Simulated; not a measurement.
# I4Nd2, r2SCAN: a self-consistent calculation at fixed positions

Program: an electronic-structure code (development build), plane waves with its own PAW datasets. The cell is a known structure type with other elements put in, then strained and with its atoms displaced. It was generated, and needn't be a real material.

## Input

Lengths are in Å, energies in eV and positions fractional. Keys for the starting density, mixing and convergence are left out.

```yaml
crystal:
  lattice:
    - [0.074435, 5.135732, 5.006496]
    - [4.906256, 0.135256, 4.945675]
    - [4.872072, 5.040728, 0.16944]
  atoms:
    - { symbol: I, position: [0.632964, 0.611089, 0.623203] }
    - { symbol: I, position: [0.152153, 0.624875, 0.642657] }
    - { symbol: I, position: [0.647386, 0.590617, 0.124631] }
    - { symbol: I, position: [0.640448, 0.074987, 0.596607] }
    - { symbol: Nd, position: [0.999903, 0.998989, 0.993216] }
    - { symbol: Nd, position: [0.217915, 0.274374, 0.281302] }
kpoints:
  mp_grid: { grid: [3, 3, 3], shift: [0.5, 0.0, 0.5] }
magnetization:
  spin_polarized: false
scf:
  occupations: { method: gaussian, width: 0.2085 }
  lower_state_search: standard
hamiltonian:
  pseudopotentials: { kind: paw }
  xc: r2scan
basis:
  ecutwfc: 500
```

## Result

- Free energy: -44797.7947 eV per cell, -7466.2991 eV per atom (its zero depends on the PAW datasets)
- Energy extrapolated to zero smearing: -44797.4803 eV per cell
- Valence electrons: 96
- k-points at the start of the run: 14
- Spin: not polarised

Electrons near each atom are the smooth valence density's integral over a sphere (radii in Å: I 1.40, Nd 1.40). The spheres may overlap, only waves up to 11 Å⁻¹ are summed, and the values aren't ionic charges.

| Atom | Electrons |
|---|---|
| I 1 | 15.11 |
| I 2 | 15.10 |
| I 3 | 15.11 |
| I 4 | 15.11 |
| Nd 5 | 11.41 |
| Nd 6 | 11.42 |

Long-wave Fourier components of the smooth valence density, as its integral over the cell times exp(-iG·r), in electrons:

| h k l | d, Å | Re | Im |
|---|---|---|---|
| 1 1 1 | 5.825 | -5.60 | -9.65 |
| 1 0 0 | 5.707 | -6.43 | 11.3 |
| 0 1 0 | 5.620 | -11.7 | 10.3 |
| 0 0 1 | 5.565 | -12.5 | 9.54 |
| 1 0 1 | 5.016 | 6.40 | -0.21 |
| 1 1 0 | 4.886 | 0.96 | -0.89 |
| 0 1 1 | 4.851 | -9.05 | 2.24 |
| 2 1 1 | 3.584 | 16.7 | 8.67 |
| 1 1 2 | 3.500 | 12.3 | -1.72 |
| 1 2 1 | 3.481 | 17.0 | -10.8 |
| 1 -1 0 | 3.474 | 15.2 | 3.54 |
| 0 1 -1 | 3.422 | 15.2 | -1.69 |
| 1 0 -1 | 3.405 | 14.1 | 1.14 |
| 2 1 2 | 3.061 | 12.5 | -28.0 |

This state isn't known to be the ground state.
